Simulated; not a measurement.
# H2Be2, r2SCAN: a self-consistent calculation at fixed positions

Program: an electronic-structure code (development build), plane waves with its own PAW datasets. The cell is a known structure type with other elements put in, then strained and with its atoms displaced. It was generated, and needn't be a real material.

## Input

Lengths are in Å, energies in eV and positions fractional. Keys for the starting density, mixing and convergence are left out.

```yaml
crystal:
  lattice:
    - [3.570104, -0.017268, -0.011336]
    - [-0.020884, 4.328338, 0.031465]
    - [0.009701, 0.027246, 3.850242]
  atoms:
    - { symbol: H, position: [0.025979, 0.192892, 0.264118] }
    - { symbol: H, position: [0.9627, 0.82261, 0.796737] }
    - { symbol: Be, position: [0.517606, 0.663674, 0.256052] }
    - { symbol: Be, position: [0.510866, 0.320153, 0.734038] }
kpoints:
  mp_grid: { grid: [5, 4, 5], shift: [0.0, 0.0, 0.5] }
magnetization:
  spin_polarized: false
scf:
  occupations: { method: fermi_dirac, width: 0.0994 }
  lower_state_search: "off"
hamiltonian:
  pseudopotentials: { kind: paw }
  xc: r2scan
basis:
  ecutwfc: 500
```

## Result

- Free energy: -211.3178 eV per cell, -52.8294 eV per atom (its zero depends on the PAW datasets)
- Energy extrapolated to zero smearing: -211.2965 eV per cell
- Valence electrons: 6
- k-points at the start of the run: 51
- Spin: not polarised

Electrons near each atom are the smooth valence density's integral over a sphere (radii in Å: H 0.66, Be 1.31). The spheres may overlap, only waves up to 11 Å⁻¹ are summed, and the values aren't ionic charges.

| Atom | Electrons |
|---|---|
| H 1 | 0.47 |
| H 2 | 0.48 |
| Be 3 | 1.09 |
| Be 4 | 1.09 |

Long-wave Fourier components of the smooth valence density, as its integral over the cell times exp(-iG·r), in electrons:

| h k l | d, Å | Re | Im |
|---|---|---|---|
| 0 1 0 | 4.328 | -0.37 | -0.08 |
| 0 0 1 | 3.850 | 0.03 | -0.03 |
| 1 0 0 | 3.570 | 0.21 | 0.18 |
| 0 1 1 | 2.897 | -0.63 | 0.33 |
| 0 1 -1 | 2.856 | 0.90 | 0.18 |
| 1 -1 0 | 2.767 | 1.15 | 0.01 |
| 1 1 0 | 2.741 | 0.66 | -0.01 |
| 1 0 -1 | 2.619 | 0.39 | 0.08 |
| 1 0 1 | 2.617 | -0.04 | 0.02 |
| 1 -1 -1 | 2.257 | -0.69 | -0.19 |
| 1 1 1 | 2.242 | -0.88 | 0.18 |
| 1 -1 1 | 2.237 | 0.73 | -0.08 |
| 1 1 -1 | 2.224 | 0.80 | 0.17 |
| 0 2 0 | 2.164 | -0.41 | 0.08 |

This state isn't known to be the ground state.
